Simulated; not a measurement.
# O2Bi2F2Ba2, a composed functional: a self-consistent calculation at fixed positions

Program: an electronic-structure code (development build), plane waves with its own PAW datasets. The cell is a known structure type with other elements put in, then strained and with its atoms displaced. It was generated, and needn't be a real material.

## Input

Lengths are in Å, energies in eV and positions fractional. Keys for the starting density, mixing and convergence are left out.

```yaml
crystal:
  lattice:
    - [2.798474, 2.888274, 0.001123]
    - [2.718207, -2.808006, 0.025022]
    - [-0.066287, 0.060594, -14.202847]
  atoms:
    - { symbol: O, position: [0.251168, 0.257249, 0.00181] }
    - { symbol: O, position: [0.749364, 0.783564, 0.998109] }
    - { symbol: Bi, position: [0.232352, 0.73309, 0.898816] }
    - { symbol: Bi, position: [0.699505, 0.251723, 0.095511] }
    - { symbol: F, position: [0.280869, 0.253733, 0.494244] }
    - { symbol: F, position: [0.684619, 0.736022, 0.50088] }
    - { symbol: Ba, position: [0.272125, 0.709652, 0.592754] }
    - { symbol: Ba, position: [0.680892, 0.281936, 0.387512] }
kpoints:
  mp_grid: { grid: [3, 3, 1], shift: [0, 0, 0] }
magnetization:
  spin_polarized: false
scf:
  occupations: { method: fermi_dirac }
hamiltonian:
  pseudopotentials: { kind: paw }
  xc: { exchange: pbesol, correlation: pbesol, exx: { coeff: 0.322 } }
basis:
  ecutwfc: 420
```

## Result

The hybrid ran on the mesh above. Its free energy and density were then corrected to a 5×5×2 mesh, by adding the change that a PBEsol run showed between the two meshes.

- Free energy: -39126.3330 eV per cell, -4890.7916 eV per atom (its zero depends on the PAW datasets)
- Valence electrons: 76
- k-points at the start of the run: 5
- Spin: not polarised

Electrons near each atom are the smooth valence density's integral over a sphere (radii in Å: O 0.95, Bi 1.40, F 0.96, Ba 1.40). The spheres may overlap, only waves up to 11 Å⁻¹ are summed, and the values aren't ionic charges.

| Atom | Electrons |
|---|---|
| O 1 | 5.59 |
| O 2 | 5.58 |
| Bi 3 | 12.47 |
| Bi 4 | 12.54 |
| F 5 | 6.85 |
| F 6 | 6.85 |
| Ba 7 | 7.57 |
| Ba 8 | 7.47 |

Long-wave Fourier components of the smooth valence density, as its integral over the cell times exp(-iG·r), in electrons:

| h k l | d, Å | Re | Im |
|---|---|---|---|
| 0 0 1 | 14.202 | 6.67 | -0.73 |
| 0 0 2 | 7.101 | 37.6 | 1.31 |
| 0 0 3 | 4.734 | -3.95 | -0.14 |
| 1 0 0 | 4.020 | -8.59 | -1.35 |
| 0 1 0 | 3.906 | -3.21 | -0.16 |
| 1 0 -1 | 3.869 | -11.9 | -2.34 |
| 1 0 1 | 3.867 | 20.1 | 4.30 |
| 0 1 -1 | 3.778 | 19.2 | -0.12 |
| 0 1 1 | 3.754 | -14.4 | -1.26 |
| 0 0 4 | 3.550 | 0.19 | -2.15 |
| 1 0 -2 | 3.499 | -13.7 | -3.23 |
| 1 0 2 | 3.497 | 4.04 | 1.22 |
| 0 1 -2 | 3.441 | 7.70 | 0.86 |
| 0 1 2 | 3.404 | -9.20 | -0.33 |

This state isn't known to be the ground state.
